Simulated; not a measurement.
# Ho3Au3Tl3, r2SCAN: a self-consistent calculation at fixed positions

Program: an electronic-structure code (development build), plane waves with its own PAW datasets. The cell is a known structure type with other elements put in, then strained and with its atoms displaced. It was generated, and needn't be a real material.

## Input

Lengths are in Å, energies in eV and positions fractional. Keys for the starting density, mixing and convergence are left out.

```yaml
crystal:
  lattice:
    - [8.118651, 0.001246, 0.017334]
    - [-4.058246, 6.975576, 0.005351]
    - [0.00835, 0.007797, 3.907647]
  atoms:
    - { symbol: Ho, position: [0.574846, 0.994303, 0.497627], spin: 4.0 }
    - { symbol: Ho, position: [0.411874, 0.40277, 0.494551], spin: 4.0 }
    - { symbol: Ho, position: [0.996509, 0.585132, 0.508956], spin: -4.0 }
    - { symbol: Au, position: [0.34172, 0.67244, 0.984877] }
    - { symbol: Au, position: [0.666312, 0.325725, 0.992051] }
    - { symbol: Tl, position: [0.232152, 0.98678, 0.981386] }
    - { symbol: Tl, position: [0.758026, 0.756435, 0.996505] }
    - { symbol: Tl, position: [0.99982, 0.242527, 0.002935] }
    - { symbol: Au, position: [0.996736, 0.982417, 0.517909] }
kpoints:
  mp_grid: { grid: [3, 3, 5], shift: [0.5, 0.5, 0.5] }
magnetization:
  spin_polarized: true
scf:
  occupations: { method: gaussian, width: 0.061 }
hamiltonian:
  pseudopotentials: { kind: paw }
  xc: r2scan
basis:
  ecutwfc: 500
```

## Result

- Free energy: -107867.5421 eV per cell, -11985.2825 eV per atom (its zero depends on the PAW datasets)
- Energy extrapolated to zero smearing: -107867.5219 eV per cell
- Valence electrons: 159
- k-points at the start of the run: 23
- Spin: collinear
- Total spin moment of the cell: about 3.8 μB

Electrons near each atom are the smooth valence density's integral over a sphere (radii in Å: Ho 1.40, Au 1.40, Tl 1.40). The spheres may overlap, only waves up to 11 Å⁻¹ are summed, and the values aren't ionic charges. The spin moments are the program's own, from other spheres that don't overlap.

| Atom | Electrons | Spin moment, μB |
|---|---|---|
| Ho 1 | 18.74 | 3.65 |
| Ho 2 | 18.72 | 3.64 |
| Ho 3 | 18.74 | -3.64 |
| Au 4 | 17.89 | 0.00 |
| Au 5 | 17.90 | 0.00 |
| Tl 6 | 11.45 | 0.00 |
| Tl 7 | 11.43 | 0.00 |
| Tl 8 | 11.37 | 0.00 |
| Au 9 | 18.07 | 0.01 |

Long-wave Fourier components of the smooth valence density, as its integral over the cell times exp(-iG·r), in electrons:

| h k l | d, Å | Re | Im |
|---|---|---|---|
| 1 0 0 | 7.018 | -1.64 | -0.08 |
| 1 -1 0 | 7.016 | -2.01 | -3.03 |
| 0 1 0 | 6.976 | 0.61 | 2.22 |
| 2 -1 0 | 4.059 | 17.0 | -15.4 |
| 1 1 0 | 4.036 | 14.4 | 13.4 |
| 1 -2 0 | 4.035 | 15.0 | 11.1 |
| 0 0 1 | 3.908 | -6.44 | 4.83 |
| 2 0 0 | 3.509 | 23.5 | 2.12 |
| 2 -2 0 | 3.508 | 21.5 | -2.46 |
| 0 2 0 | 3.488 | 16.5 | 5.93 |
| 1 0 1 | 3.422 | -5.62 | 2.83 |
| 1 -1 1 | 3.416 | -6.04 | 2.66 |
| 0 1 1 | 3.415 | -8.33 | 0.50 |
| 1 -1 -1 | 3.411 | -8.38 | 3.29 |

This state isn't known to be the ground state. An open f shell has many self-consistent states, and a run often ends in a higher one.
